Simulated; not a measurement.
# Zn2Fe4O8, a composed functional: a self-consistent calculation at fixed positions

Program: an electronic-structure code (development build), plane waves with its own PAW datasets. The cell is a known structure type with other elements put in, at an estimated volume. It was generated, and needn't be a real material.

## Input

Lengths are in Å, energies in eV and positions fractional. Keys for the starting density, mixing and convergence are left out.

```yaml
crystal:
  lattice:
    - [0.0, 4.17894157, 4.17894157]
    - [4.17894157, 0.0, 4.17894157]
    - [4.17894157, 4.17894157, 0.0]
  atoms:
    - { symbol: Zn, position: [0.0, 0.0, 0.0] }
    - { symbol: Zn, position: [0.25, 0.25, 0.25] }
    - { symbol: Fe, position: [0.625, 0.625, 0.625] }
    - { symbol: Fe, position: [0.125, 0.625, 0.625] }
    - { symbol: Fe, position: [0.625, 0.625, 0.125] }
    - { symbol: Fe, position: [0.625, 0.125, 0.625] }
    - { symbol: O, position: [0.375, 0.375, 0.375] }
    - { symbol: O, position: [0.375, 0.875, 0.875] }
    - { symbol: O, position: [0.375, 0.375, 0.875] }
    - { symbol: O, position: [0.875, 0.375, 0.875] }
    - { symbol: O, position: [0.875, 0.375, 0.375] }
    - { symbol: O, position: [0.875, 0.875, 0.875] }
    - { symbol: O, position: [0.375, 0.875, 0.375] }
    - { symbol: O, position: [0.875, 0.875, 0.375] }
kpoints:
  mp_grid: { grid: [4, 4, 4], shift: [0.0, 0.0, 0.0] }
magnetization:
  spin_polarized: false
scf:
  occupations: { method: fermi_dirac }
  lower_state_search: "off"
hamiltonian:
  pseudopotentials: { kind: paw }
  xc: { exchange: r2scan, correlation: pbesol }
total_charge: -2
basis:
  ecutwfc: 500
```

## Result

- Free energy: -29155.7028 eV per cell, -2082.5502 eV per atom (its zero depends on the PAW datasets)
- Energy extrapolated to zero smearing: -29155.4489 eV per cell
- Valence electrons: 138
- k-points at the start of the run: 8
- Spin: not polarised

Electrons near each atom are the smooth valence density's integral over a sphere (radii in Å: Zn 1.40, Fe 1.40, O 0.95). The spheres may overlap, only waves up to 11 Å⁻¹ are summed, and the values aren't ionic charges.

| Atom | Electrons |
|---|---|
| Zn 1 | 13.04 |
| Zn 2 | 13.04 |
| Fe 3 | 15.82 |
| Fe 4 | 15.82 |
| Fe 5 | 15.82 |
| Fe 6 | 15.82 |
| O 7 | 5.78 |
| O 8 | 5.78 |
| O 9 | 5.78 |
| O 10 | 5.78 |
| O 11 | 5.78 |
| O 12 | 5.78 |
| O 13 | 5.78 |
| O 14 | 5.78 |

Long-wave Fourier components of the smooth valence density, as its integral over the cell times exp(-iG·r), in electrons:

| h k l | d, Å | Re | Im |
|---|---|---|---|
| 0 0 1 | 4.825 | -9.26 | 9.26 |
| 0 1 0 | 4.825 | -9.26 | 9.26 |
| 1 0 0 | 4.825 | -9.26 | 9.26 |
| 1 1 1 | 4.825 | -9.26 | -9.26 |
| 0 1 -1 | 2.955 | 16.6 | 0.00 |
| 1 0 -1 | 2.955 | 16.6 | 0.00 |
| 1 1 2 | 2.955 | 16.6 | 0.00 |
| 1 2 1 | 2.955 | 16.6 | 0.00 |
| 1 -1 0 | 2.955 | 16.6 | 0.00 |
| 2 1 1 | 2.955 | 16.6 | 0.00 |
| 0 1 2 | 2.520 | 22.1 | 22.1 |
| 0 2 1 | 2.520 | 22.1 | 22.1 |
| 1 0 2 | 2.520 | 22.1 | 22.1 |
| 1 1 -1 | 2.520 | 22.1 | -22.1 |

This state isn't known to be the ground state.
